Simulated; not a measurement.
# TeSe, PBE: a self-consistent calculation at fixed positions

Program: an electronic-structure code (development build), plane waves with its own PAW datasets. The cell is a known structure type with other elements put in, then strained and with its atoms displaced. It was generated, and needn't be a real material.

## Input

Lengths are in Å, energies in eV and positions fractional. Keys for the starting density, mixing and convergence are left out.

```yaml
crystal:
  lattice:
    - [-0.001589, 3.169833, 3.167783]
    - [3.168686, -0.000512, 3.166705]
    - [3.169103, 3.169172, -0.000929]
  atoms:
    - { symbol: Te, position: [0.996781, 0.037532, 0.007023] }
    - { symbol: Se, position: [0.202932, 0.242297, 0.260807] }
kpoints:
  mp_grid: { grid: [5, 5, 5], shift: [0.0, 0.0, 0.0] }
magnetization:
  spin_polarized: false
scf:
  occupations: { method: gaussian, width: 0.1505 }
  lower_state_search: "off"
hamiltonian:
  pseudopotentials: { kind: paw }
  xc: pbe
basis:
  ecutwfc: 420
```

## Result

- Free energy: -12448.0927 eV per cell, -6224.0464 eV per atom (its zero depends on the PAW datasets)
- Energy extrapolated to zero smearing: -12448.0900 eV per cell
- Valence electrons: 32
- k-points at the start of the run: 63
- Spin: not polarised

Electrons near each atom are the smooth valence density's integral over a sphere (radii in Å: Te 1.40, Se 1.40). The spheres may overlap, only waves up to 11 Å⁻¹ are summed, and the values aren't ionic charges.

| Atom | Electrons |
|---|---|
| Te 1 | 14.09 |
| Se 2 | 15.05 |

Long-wave Fourier components of the smooth valence density, as its integral over the cell times exp(-iG·r), in electrons:

| h k l | d, Å | Re | Im |
|---|---|---|---|
| 1 0 0 | 3.661 | 14.4 | -11.4 |
| 0 0 1 | 3.660 | 10.0 | -12.6 |
| 0 1 0 | 3.659 | 11.1 | -14.6 |
| 1 1 1 | 3.658 | 7.18 | 8.86 |
| 1 0 1 | 3.170 | -1.14 | -2.81 |
| 0 1 1 | 3.170 | -1.82 | -2.53 |
| 1 1 0 | 3.168 | -1.00 | -5.93 |
| 1 -1 0 | 2.242 | 15.1 | 3.86 |
| 1 0 -1 | 2.241 | 15.0 | 3.52 |
| 1 1 2 | 2.241 | 15.2 | -0.27 |
| 2 1 1 | 2.241 | 14.1 | 3.07 |
| 0 1 -1 | 2.241 | 15.4 | -0.31 |
| 1 2 1 | 2.240 | 14.3 | -0.52 |
| 1 -1 -1 | 1.912 | 3.08 | 8.71 |

This state isn't known to be the ground state.
